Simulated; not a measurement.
# SnPt2, PBE: a self-consistent calculation at fixed positions

Program: an electronic-structure code (development build), plane waves with its own PAW datasets. The cell is a known structure type with other elements put in, at an estimated volume. It was generated, and needn't be a real material.

## Input

Lengths are in Å, energies in eV and positions fractional. Keys for the starting density, mixing and convergence are left out.

```yaml
crystal:
  lattice:
    - [0.0, 0.0, 4.192986]
    - [2.943123, 0.0, 0.0]
    - [1.471561, 4.411471, -2.096493]
  atoms:
    - { symbol: Sn, position: [0.0, 0.0, 0.0] }
    - { symbol: Pt, position: [0.353, 0.647, 0.706] }
    - { symbol: Pt, position: [0.647, 0.353, 0.294] }
kpoints:
  mp_grid: { grid: [5, 6, 4], shift: [0.0, 0.0, 0.0] }
magnetization:
  spin_polarized: false
scf:
  occupations: { method: fermi_dirac }
  lower_state_search: "off"
hamiltonian:
  pseudopotentials: { kind: paw }
  xc: pbe
basis:
  ecutwfc: 420
```

## Result

- Free energy: -31070.4983 eV per cell, -10356.8328 eV per atom (its zero depends on the PAW datasets)
- Energy extrapolated to zero smearing: -31070.4696 eV per cell
- Valence electrons: 50
- k-points at the start of the run: 62
- Spin: not polarised

Electrons near each atom are the smooth valence density's integral over a sphere (radii in Å: Sn 1.40, Pt 1.40). The spheres may overlap, only waves up to 11 Å⁻¹ are summed, and the values aren't ionic charges.

| Atom | Electrons |
|---|---|
| Sn 1 | 12.30 |
| Pt 2 | 16.95 |
| Pt 3 | 16.95 |

Long-wave Fourier components of the smooth valence density, as its integral over the cell times exp(-iG·r), in electrons:

| h k l | d, Å | Re | Im |
|---|---|---|---|
| 0 0 1 | 4.412 | 2.80 | 0.00 |
| 1 0 0 | 3.787 | -6.05 | 0.00 |
| 1 0 -1 | 3.787 | -6.04 | 0.00 |
| 0 1 1 | 2.792 | -4.63 | 0.00 |
| 0 1 0 | 2.792 | -4.62 | 0.00 |
| 1 1 0 | 2.409 | 23.5 | 0.00 |
| 1 -1 -1 | 2.409 | 23.5 | 0.00 |
| 1 0 1 | 2.408 | 22.3 | 0.00 |
| 1 0 -2 | 2.408 | 22.3 | 0.00 |
| 0 0 2 | 2.206 | -6.86 | 0.00 |
| 1 1 1 | 2.114 | 1.84 | 0.00 |
| 1 -1 0 | 2.114 | 1.84 | 0.00 |
| 1 -1 -2 | 2.114 | 1.84 | 0.00 |
| 1 1 -1 | 2.114 | 1.84 | 0.00 |

This state isn't known to be the ground state.
